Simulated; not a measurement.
# S4Li2Nb2, PBE: a self-consistent calculation at fixed positions

Program: an electronic-structure code (development build), plane waves with its own PAW datasets. The cell is strained, with displaced atoms. It was generated, and needn't be a real material. It carries a charge of +1 e.

## Input

Lengths are in Å, energies in eV and positions fractional. Keys for the starting density, mixing and convergence are left out.

```yaml
crystal:
  lattice:
    - [1.709278, 2.90385, 0.007636]
    - [-1.656365, 2.873301, -0.010925]
    - [0.071881, -0.007354, 12.85021]
  atoms:
    - { symbol: S, position: [0.406449, 0.24623, 0.12718] }
    - { symbol: S, position: [0.603797, 0.721182, 0.629315] }
    - { symbol: S, position: [0.352927, 0.396557, 0.37446] }
    - { symbol: S, position: [0.660537, 0.662493, 0.862014] }
    - { symbol: Li, position: [0.982894, 0.96684, 0.006495] }
    - { symbol: Li, position: [0.020338, 0.004909, 0.497099] }
    - { symbol: Nb, position: [0.988933, 0.047964, 0.257931] }
    - { symbol: Nb, position: [0.03706, 0.028261, 0.732482] }
kpoints:
  mp_grid: { grid: [6, 6, 2], shift: [0.0, 0.5, 0.0] }
magnetization:
  spin_polarized: false
scf:
  occupations: { method: fermi_dirac }
  lower_state_search: "off"
hamiltonian:
  pseudopotentials: { kind: paw }
  xc: pbe
total_charge: 1
basis:
  ecutwfc: 420
```

## Result

- Free energy: -13141.3279 eV per cell, -1642.6660 eV per atom (its zero depends on the PAW datasets)
- Energy extrapolated to zero smearing: -13141.2696 eV per cell
- Valence electrons: 55
- k-points at the start of the run: 36
- Spin: not polarised

Electrons near each atom are the smooth valence density's integral over a sphere (radii in Å: S 1.32, Li 1.40, Nb 1.40). The spheres may overlap, only waves up to 11 Å⁻¹ are summed, and the values aren't ionic charges.

| Atom | Electrons |
|---|---|
| S 1 | 5.43 |
| S 2 | 5.78 |
| S 3 | 5.55 |
| S 4 | 5.37 |
| Li 5 | 2.78 |
| Li 6 | 2.91 |
| Nb 7 | 11.38 |
| Nb 8 | 11.64 |

Long-wave Fourier components of the smooth valence density, as the integral over the cell of the density times exp(-iG·r), in electrons:

| h k l | d, Å | Re | Im |
|---|---|---|---|
| 0 0 1 | 12.850 | -2.25 | 0.13 |
| 0 0 2 | 6.425 | -17.8 | -1.46 |
| 0 0 3 | 4.283 | 3.81 | -0.92 |
| 0 0 4 | 3.212 | 5.83 | 0.98 |
| 1 0 0 | 2.931 | 9.54 | -0.86 |
| 1 1 0 | 2.888 | 12.1 | -3.71 |
| 0 1 0 | 2.885 | 12.5 | -2.14 |
| 1 0 1 | 2.863 | -3.92 | 1.15 |
| 1 0 -1 | 2.852 | 2.08 | 1.53 |
| 0 1 -1 | 2.821 | 6.48 | -0.43 |
| 1 1 -1 | 2.819 | -9.18 | 2.05 |
| 1 1 1 | 2.817 | 5.34 | -0.08 |
| 0 1 1 | 2.809 | -6.78 | -0.21 |
| 1 0 2 | 2.676 | -7.88 | 0.89 |

This state isn't known to be the ground state.
